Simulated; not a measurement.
# Se8Hg2Sn2Ag4, PBE: a self-consistent calculation at fixed positions

Program: an electronic-structure code (development build), plane waves with its own PAW datasets. The cell is a slab in vacuum. It was generated, and needn't be a real material.

## Input

Lengths are in Å, energies in eV and positions fractional. Keys for the starting density, mixing and convergence are left out.

```yaml
crystal:
  lattice:
    - [7.114052, 0.0, 0.0]
    - [0.073176, 8.546686, 0.0]
    - [0.0, 0.0, 18.650457]
  atoms:
    - { symbol: Se, position: [0.170759, 0.003193, 0.056363] }
    - { symbol: Se, position: [0.68227, 0.463954, 0.342124] }
    - { symbol: Hg, position: [0.496193, 0.98585, 0.057091] }
    - { symbol: Hg, position: [0.996133, 0.479095, 0.342458] }
    - { symbol: Se, position: [0.131322, 0.229573, 0.261039] }
    - { symbol: Se, position: [0.610403, 0.219171, 0.129964] }
    - { symbol: Se, position: [0.15829, 0.722235, 0.261026] }
    - { symbol: Se, position: [0.623343, 0.782815, 0.117753] }
    - { symbol: Sn, position: [0.036237, 0.993892, 0.330039] }
    - { symbol: Sn, position: [0.511931, 0.499378, 0.064325] }
    - { symbol: Ag, position: [0.522001, 0.217179, 0.257144] }
    - { symbol: Ag, position: [0.986301, 0.265056, 0.134717] }
    - { symbol: Ag, position: [0.530695, 0.713395, 0.255872] }
    - { symbol: Ag, position: [0.024986, 0.745677, 0.132443] }
    - { symbol: Se, position: [0.656198, 0.982994, 0.319011] }
    - { symbol: Se, position: [0.167317, 0.532783, 0.071609] }
kpoints:
  mp_grid: { grid: [3, 2, 1], shift: [0.0, 0.0, 0.0] }
magnetization:
  spin_polarized: false
scf:
  occupations: { method: fermi_dirac }
  lower_state_search: "off"
hamiltonian:
  pseudopotentials: { kind: paw }
  xc: pbe
basis:
  ecutwfc: 420
```

## Result

- Free energy: -113787.0992 eV per cell, -7111.6937 eV per atom (its zero depends on the PAW datasets)
- Energy extrapolated to zero smearing: -113786.9189 eV per cell
- Valence electrons: 272
- k-points at the start of the run: 4
- Spin: not polarised

Electrons near each atom are the smooth valence density's integral over a sphere (radii in Å: Se 1.40, Hg 1.40, Sn 1.40, Ag 1.40). The spheres may overlap, only waves up to 11 Å⁻¹ are summed, and the values aren't ionic charges.

| Atom | Electrons |
|---|---|
| Se 1 | 15.00 |
| Se 2 | 15.09 |
| Hg 3 | 18.92 |
| Hg 4 | 18.67 |
| Se 5 | 15.04 |
| Se 6 | 15.05 |
| Se 7 | 14.93 |
| Se 8 | 15.20 |
| Sn 9 | 12.13 |
| Sn 10 | 12.14 |
| Ag 11 | 18.05 |
| Ag 12 | 17.91 |
| Ag 13 | 17.91 |
| Ag 14 | 18.05 |
| Se 15 | 14.90 |
| Se 16 | 15.06 |

Long-wave Fourier components of the smooth valence density, as its integral over the cell times exp(-iG·r), in electrons:

| h k l | d, Å | Re | Im |
|---|---|---|---|
| 0 0 1 | 18.651 | 71.3 | -200 |
| 0 0 2 | 9.325 | -55.9 | -49.0 |
| 0 1 0 | 8.547 | 3.49 | 0.51 |
| 0 1 1 | 7.770 | 12.7 | 8.52 |
| 0 1 -1 | 7.770 | 17.3 | 6.20 |
| 1 0 0 | 7.114 | -3.80 | -0.83 |
| 1 0 1 | 6.647 | -9.58 | -21.6 |
| 1 0 -1 | 6.647 | -21.6 | -18.7 |
| 0 1 2 | 6.301 | 12.5 | -6.35 |
| 0 1 -2 | 6.301 | -1.45 | 19.5 |
| 0 0 3 | 6.217 | 42.8 | -32.7 |
| 1 0 2 | 5.656 | -21.1 | -0.18 |
| 1 0 -2 | 5.656 | 11.2 | -22.8 |
| 1 1 0 | 5.491 | -11.6 | -4.02 |

This state isn't known to be the ground state.
